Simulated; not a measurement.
# Ti2Na2S4, PBE: a self-consistent calculation at fixed positions

Program: an electronic-structure code (development build), plane waves with its own PAW datasets. The cell is strained, with displaced atoms. It was generated, and needn't be a real material.

## Input

Lengths are in Å, energies in eV and positions fractional. Keys for the starting density, mixing and convergence are left out.

```yaml
crystal:
  lattice:
    - [5.149871, 3.006225, 0.085728]
    - [-1.722685, 3.016724, -0.023941]
    - [-1.611218, 1.015258, 6.78727]
  atoms:
    - { symbol: Ti, position: [0.997471, 0.005515, 0.002204] }
    - { symbol: Ti, position: [0.499844, 0.491155, 0.000123] }
    - { symbol: Na, position: [0.252404, 0.254065, 0.502787] }
    - { symbol: Na, position: [0.745671, 0.745742, 0.510785] }
    - { symbol: S, position: [0.13776, 0.593622, 0.82644] }
    - { symbol: S, position: [0.636423, 0.106086, 0.81788] }
    - { symbol: S, position: [0.371463, 0.927182, 0.172867] }
    - { symbol: S, position: [0.852377, 0.402584, 0.186886] }
kpoints:
  mp_grid: { grid: [3, 5, 3], shift: [0.0, 0.5, 0.5] }
magnetization:
  spin_polarized: false
scf:
  occupations: { method: fermi_dirac }
  lower_state_search: "off"
hamiltonian:
  pseudopotentials: { kind: paw }
  xc: pbe
basis:
  ecutwfc: 420
```

## Result

- Free energy: -11589.6643 eV per cell, -1448.7080 eV per atom (its zero depends on the PAW datasets)
- Energy extrapolated to zero smearing: -11589.5749 eV per cell
- Valence electrons: 66
- k-points at the start of the run: 23
- Spin: not polarised

Electrons near each atom are the smooth valence density's integral over a sphere (radii in Å: Ti 1.40, Na 1.40, S 1.32). The spheres may overlap, only waves up to 11 Å⁻¹ are summed, and the values aren't ionic charges.

| Atom | Electrons |
|---|---|
| Ti 1 | 11.41 |
| Ti 2 | 11.59 |
| Na 3 | 8.24 |
| Na 4 | 8.27 |
| S 5 | 5.61 |
| S 6 | 5.61 |
| S 7 | 5.63 |
| S 8 | 5.58 |

Long-wave Fourier components of the smooth valence density, as its integral over the cell times exp(-iG·r), in electrons:

| h k l | d, Å | Re | Im |
|---|---|---|---|
| 0 0 1 | 6.811 | 13.8 | 0.50 |
| 1 0 0 | 5.923 | -0.82 | 0.52 |
| 1 0 -1 | 4.751 | 0.05 | -0.17 |
| 1 0 1 | 4.232 | 0.04 | -0.11 |
| 0 0 2 | 3.405 | 21.5 | -1.30 |
| 0 1 0 | 3.377 | -0.26 | -1.37 |
| 0 1 1 | 3.355 | -0.08 | -1.08 |
| 1 0 -2 | 3.113 | -0.97 | -0.91 |
| 1 1 0 | 2.981 | -0.01 | 0.30 |
| 2 0 0 | 2.962 | -0.39 | 0.03 |
| 1 -1 -1 | 2.946 | -0.47 | -0.66 |
| 1 1 1 | 2.893 | 17.7 | 0.19 |
| 1 -1 0 | 2.889 | 17.6 | -0.46 |
| 2 0 -1 | 2.839 | 17.7 | 0.92 |

This state isn't known to be the ground state.
